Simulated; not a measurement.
# Mo, LDA with spin-orbit coupling: a self-consistent calculation at fixed positions

Program: an electronic-structure code (development build), plane waves with its own PAW datasets. The cell is a known structure type with other elements put in, at an estimated volume. It was generated, and needn't be a real material.

## Input

Lengths are in Å, energies in eV and positions fractional. Keys for the starting density, mixing and convergence are left out.

```yaml
crystal:
  lattice:
    - [-1.573951, 1.573951, 1.573951]
    - [1.573951, -1.573951, 1.573951]
    - [1.573951, 1.573951, -1.573951]
  atoms:
    - { symbol: Mo, position: [0.0, 0.0, 0.0], spin: 2, spin_axis: [0.57735, 0.57735, -0.57735] }
kpoints:
  mp_grid: { grid: [8, 8, 8], shift: [0.0, 0.0, 0.0] }
magnetization:
  noncollinear: true
  spin_orbit: true
scf:
  occupations: { method: methfessel_paxton, width: 0.1829 }
hamiltonian:
  pseudopotentials: { kind: paw_fr }
  xc: lda
basis:
  ecutwfc: 420
```

## Result

- Free energy: -4843.9465 eV per cell, -4843.9465 eV per atom (its zero depends on the PAW datasets)
- Energy extrapolated to zero smearing: -4843.9462 eV per cell
- Valence electrons: 14
- k-points at the start of the run: 65
- Spin: spinor wavefunctions, with every site's spin moment under 0.01 μB

Electrons near each atom are the smooth valence density's integral over a sphere (radii in Å: Mo 1.40). The spheres may overlap, only waves up to 11 Å⁻¹ are summed, and the values aren't ionic charges.

| Atom | Electrons |
|---|---|
| Mo 1 | 12.87 |

Long-wave Fourier components of the smooth valence density, as its integral over the cell times exp(-iG·r), in electrons:

| h k l | d, Å | Re | Im |
|---|---|---|---|
| 0 0 1 | 2.226 | 5.18 | 0.00 |
| 0 1 0 | 2.226 | 5.18 | 0.00 |
| 0 1 -1 | 2.226 | 5.18 | 0.00 |
| 1 0 0 | 2.226 | 5.18 | 0.00 |
| 1 0 -1 | 2.226 | 5.18 | 0.00 |
| 1 -1 0 | 2.226 | 5.18 | 0.00 |
| 1 1 -1 | 1.574 | 2.49 | 0.00 |
| 1 -1 1 | 1.574 | 2.49 | 0.00 |
| 1 -1 -1 | 1.574 | 2.49 | 0.00 |
| 0 1 1 | 1.285 | 1.29 | 0.00 |
| 0 1 -2 | 1.285 | 1.29 | 0.00 |
| 0 2 -1 | 1.285 | 1.29 | 0.00 |
| 1 0 1 | 1.285 | 1.29 | 0.00 |
| 1 0 -2 | 1.285 | 1.29 | 0.00 |

This state isn't known to be the ground state.
